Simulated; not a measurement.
# Cu2CoC6N6, PBE +U: a self-consistent calculation at fixed positions

Program: an electronic-structure code (development build), plane waves with its own PAW datasets. The cell is a known structure type with other elements put in, at an estimated volume. It was generated, and needn't be a real material.

## Input

Lengths are in Å, energies in eV and positions fractional. Keys for the starting density, mixing and convergence are left out.

```yaml
crystal:
  lattice:
    - [0.0, 4.922216, 4.922216]
    - [4.922216, 0.0, 4.922216]
    - [4.922216, 4.922216, 0.0]
  atoms:
    - { symbol: Cu, position: [0.5, 0.5, 0.5] }
    - { symbol: Cu, position: [0.25, 0.25, 0.25] }
    - { symbol: Co, position: [0.0, 0.0, 0.0] }
    - { symbol: C, position: [0.81, 0.19, 0.19] }
    - { symbol: C, position: [0.81, 0.19, 0.81] }
    - { symbol: C, position: [0.19, 0.81, 0.81] }
    - { symbol: C, position: [0.19, 0.81, 0.19] }
    - { symbol: C, position: [0.81, 0.81, 0.19] }
    - { symbol: C, position: [0.19, 0.19, 0.81] }
    - { symbol: "N", position: [0.69, 0.31, 0.31] }
    - { symbol: "N", position: [0.69, 0.31, 0.69] }
    - { symbol: "N", position: [0.31, 0.69, 0.69] }
    - { symbol: "N", position: [0.31, 0.69, 0.31] }
    - { symbol: "N", position: [0.69, 0.69, 0.31] }
    - { symbol: "N", position: [0.31, 0.31, 0.69] }
kpoints:
  mp_grid: { grid: [3, 3, 3], shift: [0.0, 0.0, 0.0] }
magnetization:
  spin_polarized: false
scf:
  occupations: { method: gaussian, width: 0.0133 }
  lower_state_search: "off"
hamiltonian:
  pseudopotentials: { kind: paw }
  xc: pbe
  hubbard:
    projectors: all-electron-ortho-atomic
    sites:
      - { species: Co, l: d, u_eff: 6.16 }
      - { species: Cu, l: d, u_eff: 5.0 }
basis:
  ecutwfc: 420
```

## Result

- Free energy: -22168.5512 eV per cell, -1477.9034 eV per atom (its zero depends on the PAW datasets)
- Energy extrapolated to zero smearing: -22168.5470 eV per cell
- Valence electrons: 109
- k-points at the start of the run: 4
- Spin: not polarised

Electrons near each atom are the smooth valence density's integral over a sphere (radii in Å: Cu 1.40, Co 1.39, C 1.06, N 1.02). The spheres may overlap, only waves up to 11 Å⁻¹ are summed, and the values aren't ionic charges.

| Atom | Electrons |
|---|---|
| Cu 1 | 20.49 |
| Cu 2 | 17.72 |
| Co 3 | 18.64 |
| C 4 | 4.57 |
| C 5 | 4.57 |
| C 6 | 4.57 |
| C 7 | 4.57 |
| C 8 | 4.57 |
| C 9 | 4.57 |
| N 10 | 5.34 |
| N 11 | 5.34 |
| N 12 | 5.34 |
| N 13 | 5.34 |
| N 14 | 5.34 |
| N 15 | 5.34 |

Eigenvalues of the Hubbard occupation matrices (for one spin):

- Cu 1 3d: 0.86 0.86 0.98 0.98 0.98
- Cu 2 3d: 1.00 1.00 1.00 1.00 1.00
- Co 3 3d: 0.52 0.52 0.94 0.94 0.94

Long-wave Fourier components of the smooth valence density, as its integral over the cell times exp(-iG·r), in electrons:

| h k l | d, Å | Re | Im |
|---|---|---|---|
| 0 0 1 | 5.684 | -4.38 | -17.2 |
| 0 1 0 | 5.684 | -4.38 | -17.2 |
| 1 0 0 | 5.684 | -4.38 | -17.2 |
| 1 1 1 | 5.684 | -4.38 | 17.2 |
| 0 1 1 | 4.922 | 34.2 | 0.00 |
| 1 0 1 | 4.922 | 34.2 | 0.00 |
| 1 1 0 | 4.922 | 34.2 | 0.00 |
| 0 1 -1 | 3.481 | 38.4 | 0.00 |
| 1 0 -1 | 3.481 | 38.4 | 0.00 |
| 1 1 2 | 3.481 | 38.4 | 0.00 |
| 1 -1 0 | 3.481 | 38.4 | 0.00 |
| 1 2 1 | 3.481 | 38.4 | 0.00 |
| 2 1 1 | 3.481 | 38.4 | 0.00 |
| 0 1 2 | 2.968 | -1.42 | 14.5 |

This state isn't known to be the ground state.
